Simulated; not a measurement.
# Se2Ge2Hf2Si, revPBE: a self-consistent calculation at fixed positions

Program: an electronic-structure code (development build), plane waves with its own PAW datasets. The cell is a crystal's, with a point defect. It was generated, and needn't be a real material.

## Input

Lengths are in Å, energies in eV and positions fractional. Keys for the starting density, mixing and convergence are left out.

```yaml
crystal:
  lattice:
    - [3.629924, 0.080285, 0.020361]
    - [0.080285, 3.707329, -0.045681]
    - [0.045246, -0.101514, 8.31838]
  atoms:
    - { symbol: Se, position: [0.994658, 0.500912, 0.617667] }
    - { symbol: Se, position: [0.483363, 0.003545, 0.386824] }
    - { symbol: Ge, position: [0.991838, 0.004787, 0.99627] }
    - { symbol: Ge, position: [0.507394, 0.504615, 0.995024] }
    - { symbol: Hf, position: [0.013258, 0.511881, 0.268471] }
    - { symbol: Hf, position: [0.498979, 0.99614, 0.730814] }
    - { symbol: Si, position: [0.597322, 0.072038, 0.134841] }
kpoints:
  mp_grid: { grid: [5, 5, 2], shift: [0.0, 0.0, 0.0] }
magnetization:
  spin_polarized: false
scf:
  occupations: { method: fermi_dirac }
  lower_state_search: "off"
hamiltonian:
  pseudopotentials: { kind: paw }
  xc: revpbe
total_charge: -1
basis:
  ecutwfc: 420
```

## Result

- Free energy: -51619.4197 eV per cell, -7374.2028 eV per atom (its zero depends on the PAW datasets)
- Energy extrapolated to zero smearing: -51619.3470 eV per cell
- Valence electrons: 117
- k-points at the start of the run: 26
- Spin: not polarised

Electrons near each atom are the smooth valence density's integral over a sphere (radii in Å: Se 1.40, Ge 1.40, Hf 1.40, Si 1.40). The spheres may overlap, only waves up to 11 Å⁻¹ are summed, and the values aren't ionic charges.

| Atom | Electrons |
|---|---|
| Se 1 | 15.35 |
| Se 2 | 15.62 |
| Ge 3 | 14.09 |
| Ge 4 | 13.90 |
| Hf 5 | 24.35 |
| Hf 6 | 24.12 |
| Si 7 | 5.56 |

Long-wave Fourier components of the smooth valence density, as its integral over the cell times exp(-iG·r), in electrons:

| h k l | d, Å | Re | Im |
|---|---|---|---|
| 0 0 1 | 8.316 | 0.34 | -1.54 |
| 0 0 2 | 4.158 | -14.8 | -1.20 |
| 0 1 0 | 3.704 | 1.62 | 0.89 |
| 1 0 0 | 3.627 | -1.36 | -0.50 |
| 0 1 -1 | 3.415 | 0.52 | -21.2 |
| 0 1 1 | 3.353 | 0.81 | 19.9 |
| 1 0 1 | 3.339 | -2.39 | -18.2 |
| 1 0 -1 | 3.310 | 1.25 | 23.0 |
| 0 1 -2 | 2.800 | 0.94 | -13.5 |
| 0 0 3 | 2.772 | 40.7 | 0.56 |
| 1 0 2 | 2.749 | 1.72 | -10.0 |
| 0 1 2 | 2.732 | 0.21 | 10.3 |
| 1 0 -2 | 2.717 | -2.74 | 14.2 |
| 1 1 0 | 2.650 | -33.9 | 1.15 |

This state isn't known to be the ground state.
